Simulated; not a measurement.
# Pd6Be2, PBE with spin-orbit coupling: a self-consistent calculation at fixed positions

Program: an electronic-structure code (development build), plane waves with its own PAW datasets. The cell is a known structure type with other elements put in, at an estimated volume. It was generated, and needn't be a real material.

## Input

Lengths are in Å, energies in eV and positions fractional. Keys for the starting density, mixing and convergence are left out.

```yaml
crystal:
  lattice:
    - [0.0, 3.812985, 0.0]
    - [3.812985, 0.0, 0.0]
    - [1.906492, 1.906492, -7.549963]
  atoms:
    - { symbol: Pd, position: [0.75, 0.25, 0.5], spin: 1, spin_axis: [0.23781, 0.23781, -0.94175] }
    - { symbol: Pd, position: [0.25, 0.75, 0.5], spin: 1, spin_axis: [0.23781, 0.23781, -0.94175] }
    - { symbol: Pd, position: [0.5, 0.0, 0.0], spin: 1, spin_axis: [0.23781, 0.23781, -0.94175] }
    - { symbol: Pd, position: [0.0, 0.5, 0.0], spin: 1, spin_axis: [0.23781, 0.23781, -0.94175] }
    - { symbol: Pd, position: [0.3745, 0.3745, 0.251], spin: 1, spin_axis: [0.23781, 0.23781, -0.94175] }
    - { symbol: Pd, position: [0.6255, 0.6255, 0.749], spin: 1, spin_axis: [0.23781, 0.23781, -0.94175] }
    - { symbol: Be, position: [0.12465, 0.12465, 0.7507] }
    - { symbol: Be, position: [0.87535, 0.87535, 0.2493] }
kpoints:
  mp_grid: { grid: [5, 5, 3], shift: [0.5, 0.5, 0.5] }
magnetization:
  noncollinear: true
  spin_orbit: true
scf:
  occupations: { method: fermi_dirac }
hamiltonian:
  pseudopotentials: { kind: paw_fr }
  xc: pbe
basis:
  ecutwfc: 420
```

## Result

- Free energy: -42036.5154 eV per cell, -5254.5644 eV per atom (its zero depends on the PAW datasets)
- Energy extrapolated to zero smearing: -42036.3999 eV per cell
- Valence electrons: 112
- k-points at the start of the run: 24
- Spin: spinor wavefunctions, with every site's spin moment under 0.01 μB

Electrons near each atom are the smooth valence density's integral over a sphere (radii in Å: Pd 1.40, Be 1.31). The spheres may overlap, only waves up to 11 Å⁻¹ are summed, and the values aren't ionic charges.

| Atom | Electrons |
|---|---|
| Pd 1 | 17.43 |
| Pd 2 | 17.43 |
| Pd 3 | 17.42 |
| Pd 4 | 17.42 |
| Pd 5 | 17.42 |
| Pd 6 | 17.42 |
| Be 7 | 1.65 |
| Be 8 | 1.65 |

Long-wave Fourier components of the smooth valence density, as its integral over the cell times exp(-iG·r), in electrons:

| h k l | d, Å | Re | Im |
|---|---|---|---|
| 0 0 1 | 7.550 | -0.19 | 0.00 |
| 0 0 2 | 3.775 | 25.3 | 0.00 |
| 0 1 0 | 3.697 | -17.7 | 0.00 |
| 1 0 0 | 3.697 | -17.7 | 0.00 |
| 0 1 1 | 3.697 | -17.7 | 0.00 |
| 1 0 1 | 3.697 | -17.7 | 0.00 |
| 0 1 -1 | 3.039 | 16.0 | 0.00 |
| 1 0 -1 | 3.039 | 16.0 | 0.00 |
| 0 1 2 | 3.039 | 16.0 | 0.00 |
| 1 0 2 | 3.039 | 16.0 | 0.00 |
| 1 -1 0 | 2.696 | -20.5 | 0.00 |
| 1 1 1 | 2.696 | -20.5 | 0.00 |
| 1 1 0 | 2.539 | -0.12 | 0.00 |
| 1 -1 1 | 2.539 | -0.12 | 0.00 |

This state isn't known to be the ground state.
